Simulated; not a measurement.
# Ni4Mn2Sn2, PBE: a self-consistent calculation at fixed positions

Program: an electronic-structure code (development build), plane waves with its own PAW datasets. The cell is strained, with displaced atoms. It was generated, and needn't be a real material.

## Input

Lengths are in Å, energies in eV and positions fractional. Keys for the starting density, mixing and convergence are left out.

```yaml
crystal:
  lattice:
    - [-3.128415, 0.051127, 3.032036]
    - [3.084743, 0.012612, 2.988364]
    - [-0.038515, 5.866901, 0.063739]
  atoms:
    - { symbol: Ni, position: [0.976069, 0.436857, 0.259625] }
    - { symbol: Ni, position: [0.494076, 0.970362, 0.77772] }
    - { symbol: Ni, position: [0.990518, 0.506719, 0.774013] }
    - { symbol: Ni, position: [0.500677, 0.043721, 0.267072] }
    - { symbol: Mn, position: [0.03829, 0.038974, 0.994427] }
    - { symbol: Mn, position: [0.448088, 0.510073, 0.484586] }
    - { symbol: Sn, position: [0.042487, 0.997839, 0.490042] }
    - { symbol: Sn, position: [0.493259, 0.473164, 0.017866] }
kpoints:
  mp_grid: { grid: [4, 4, 3], shift: [0.5, 0.5, 0.5] }
magnetization:
  spin_polarized: false
scf:
  occupations: { method: fermi_dirac }
  lower_state_search: "off"
hamiltonian:
  pseudopotentials: { kind: paw }
  xc: pbe
basis:
  ecutwfc: 420
```

## Result

- Free energy: -43202.5506 eV per cell, -5400.3188 eV per atom (its zero depends on the PAW datasets)
- Energy extrapolated to zero smearing: -43202.2839 eV per cell
- Valence electrons: 130
- k-points at the start of the run: 24
- Spin: not polarised

Electrons near each atom are the smooth valence density's integral over a sphere (radii in Å: Ni 1.38, Mn 1.40, Sn 1.40). The spheres may overlap, only waves up to 11 Å⁻¹ are summed, and the values aren't ionic charges.

| Atom | Electrons |
|---|---|
| Ni 1 | 18.00 |
| Ni 2 | 17.76 |
| Ni 3 | 17.75 |
| Ni 4 | 18.03 |
| Mn 5 | 14.62 |
| Mn 6 | 14.55 |
| Sn 7 | 12.57 |
| Sn 8 | 12.67 |

Long-wave Fourier components of the smooth valence density, as its integral over the cell times exp(-iG·r), in electrons:

| h k l | d, Å | Re | Im |
|---|---|---|---|
| 0 0 1 | 5.866 | 2.59 | -3.22 |
| 1 0 0 | 4.354 | -0.27 | -7.44 |
| 0 1 0 | 4.293 | 0.17 | -10.6 |
| 1 0 1 | 3.537 | 5.52 | 4.96 |
| 0 1 1 | 3.475 | -9.10 | -2.70 |
| 1 0 -1 | 3.456 | 2.64 | 0.78 |
| 0 1 -1 | 3.453 | 16.5 | -4.87 |
| 1 -1 0 | 3.106 | -17.4 | 1.05 |
| 1 1 0 | 3.010 | -16.6 | -9.17 |
| 0 0 2 | 2.933 | -16.1 | 15.1 |
| 1 -1 1 | 2.759 | -1.85 | -4.49 |
| 1 -1 -1 | 2.731 | -0.32 | 0.00 |
| 1 1 1 | 2.701 | -2.53 | -7.89 |
| 1 1 -1 | 2.655 | -3.17 | -0.52 |

This state isn't known to be the ground state.
